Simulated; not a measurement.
# NH3, LC-ωPBE: a self-consistent calculation at fixed positions

Program: an electronic-structure code (development build), plane waves with its own PAW datasets. The system is an isolated atom, molecule or cluster in a periodic box.

## Input

Lengths are in Å, energies in eV and positions fractional. Keys for the starting density, mixing and convergence are left out.

```yaml
crystal:
  lattice:
    - [10.8404, 0.0, 0.0]
    - [0.0, 12.008553, 0.0]
    - [0.0, 0.0, 11.661993]
  atoms:
    - { symbol: "N", position: [0.478427795, 0.505697252, 0.481370306] }
    - { symbol: H, position: [0.505566852, 0.431887882, 0.447175594] }
    - { symbol: H, position: [0.520526275, 0.568112118, 0.444722332] }
    - { symbol: H, position: [0.521572205, 0.506424136, 0.555277668] }
kpoints:
  mp_grid: { grid: [1, 1, 1], shift: [0, 0, 0] }
magnetization:
  spin_polarized: false
scf:
  occupations: { method: fermi_dirac }
hamiltonian:
  pseudopotentials: { kind: paw }
  xc: lc_wpbe
basis:
  ecutwfc: 420
```

## Result

- Free energy: -433.6497 eV per cell, -108.4124 eV per atom (its zero depends on the PAW datasets)
- Valence electrons: 8
- k-points at the start of the run: 1
- Spin: not polarised

Electrons near each atom are the smooth valence density's integral over a sphere (radii in Å: N 1.02, H 0.66). The spheres may overlap, only waves up to 11 Å⁻¹ are summed, and the values aren't ionic charges.

| Atom | Electrons |
|---|---|
| N 1 | 5.54 |
| H 2 | 0.97 |
| H 3 | 1.05 |
| H 4 | 1.04 |

Long-wave Fourier components of the smooth valence density, as its integral over the cell times exp(-iG·r), in electrons:

| h k l | d, Å | Re | Im |
|---|---|---|---|
| 0 1 0 | 12.009 | -7.65 | 0.23 |
| 0 0 1 | 11.662 | -7.60 | -0.88 |
| 1 0 0 | 10.840 | -7.62 | -0.56 |
| 0 1 1 | 8.366 | 7.29 | 0.60 |
| 0 1 -1 | 8.366 | 7.25 | -1.04 |
| 1 1 0 | 8.047 | 7.29 | 0.33 |
| 1 -1 0 | 8.047 | 7.28 | 0.76 |
| 1 0 1 | 7.940 | 7.17 | 1.38 |
| 1 0 -1 | 7.940 | 7.32 | -0.30 |
| 1 1 1 | 6.623 | -6.88 | -1.10 |
| 1 1 -1 | 6.623 | -7.00 | 0.45 |
| 1 -1 1 | 6.623 | -6.84 | -1.52 |
| 1 -1 -1 | 6.623 | -7.02 | 0.05 |
| 0 2 0 | 6.004 | 6.70 | -0.42 |

This state isn't known to be the ground state.
